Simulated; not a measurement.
# KIr4O8, r2SCAN: a self-consistent calculation at fixed positions

Program: an electronic-structure code (development build), plane waves with its own PAW datasets. The cell matches entry 4338122 of the Crystallography Open Database, at 0.975 times its volume per atom.

## Input

Lengths are in Å, energies in eV and positions fractional. Keys for the starting density, mixing and convergence are left out.

```yaml
crystal:
  lattice:
    - [-4.98233264, 4.98233264, 1.56155265]
    - [4.98233264, -4.98233264, 1.56155265]
    - [4.98233264, 4.98233264, -1.56155265]
  atoms:
    - { symbol: K, position: [0.5, 0.5, 0.0] }
    - { symbol: Ir, position: [0.1664, 0.35113, 0.51753] }
    - { symbol: Ir, position: [0.35113, 0.8336, 0.18472] }
    - { symbol: Ir, position: [0.8336, 0.64887, 0.48247] }
    - { symbol: Ir, position: [0.64887, 0.1664, 0.81528] }
    - { symbol: O, position: [0.5451, 0.8402, 0.3853] }
    - { symbol: O, position: [0.8402, 0.4549, 0.2951] }
    - { symbol: O, position: [0.4549, 0.1598, 0.6147] }
    - { symbol: O, position: [0.1598, 0.5451, 0.7049] }
    - { symbol: O, position: [0.7968, 0.8484, 0.6452] }
    - { symbol: O, position: [0.8484, 0.2032, 0.0516] }
    - { symbol: O, position: [0.2032, 0.1516, 0.3548] }
    - { symbol: O, position: [0.1516, 0.7968, 0.9484] }
kpoints:
  mp_grid: { grid: [6, 6, 3], shift: [0.5, 0.5, 0.5] }
magnetization:
  spin_polarized: false
scf:
  occupations: { method: fermi_dirac }
  lower_state_search: "off"
hamiltonian:
  pseudopotentials: { kind: paw }
  xc: r2scan
basis:
  ecutwfc: 500
```

## Result

- Free energy: -53878.2505 eV per cell, -4144.4808 eV per atom (its zero depends on the PAW datasets)
- Energy extrapolated to zero smearing: -53878.1242 eV per cell
- Valence electrons: 125
- k-points at the start of the run: 54
- Spin: not polarised

Electrons near each atom are the smooth valence density's integral over a sphere (radii in Å: K 1.40, Ir 1.40, O 0.95). The spheres may overlap, only waves up to 11 Å⁻¹ are summed, and the values aren't ionic charges.

| Atom | Electrons |
|---|---|
| K 1 | 7.82 |
| Ir 2 | 16.61 |
| Ir 3 | 16.61 |
| Ir 4 | 16.61 |
| Ir 5 | 16.61 |
| O 6 | 5.83 |
| O 7 | 5.83 |
| O 8 | 5.83 |
| O 9 | 5.83 |
| O 10 | 5.77 |
| O 11 | 5.77 |
| O 12 | 5.77 |
| O 13 | 5.77 |

Long-wave Fourier components of the smooth valence density, as its integral over the cell times exp(-iG·r), in electrons:

| h k l | d, Å | Re | Im |
|---|---|---|---|
| 0 0 1 | 7.046 | -18.1 | 0.00 |
| 1 -1 0 | 7.046 | -18.1 | 0.00 |
| 1 -1 1 | 4.982 | -22.6 | 0.00 |
| 1 -1 -1 | 4.982 | -22.6 | 0.00 |
| 0 0 2 | 3.523 | 10.6 | 0.00 |
| 2 -2 0 | 3.523 | 10.6 | 0.00 |
| 1 -1 2 | 3.151 | 33.3 | 0.00 |
| 1 -1 -2 | 3.151 | 18.3 | 0.00 |
| 2 -2 1 | 3.151 | 18.3 | 0.00 |
| 2 -2 -1 | 3.151 | 33.3 | 0.00 |
| 0 1 0 | 2.980 | -2.78 | 0.00 |
| 0 1 -1 | 2.980 | -2.79 | 0.00 |
| 1 0 0 | 2.980 | -2.79 | 0.00 |
| 1 0 -1 | 2.980 | -2.79 | 0.00 |

This state isn't known to be the ground state.
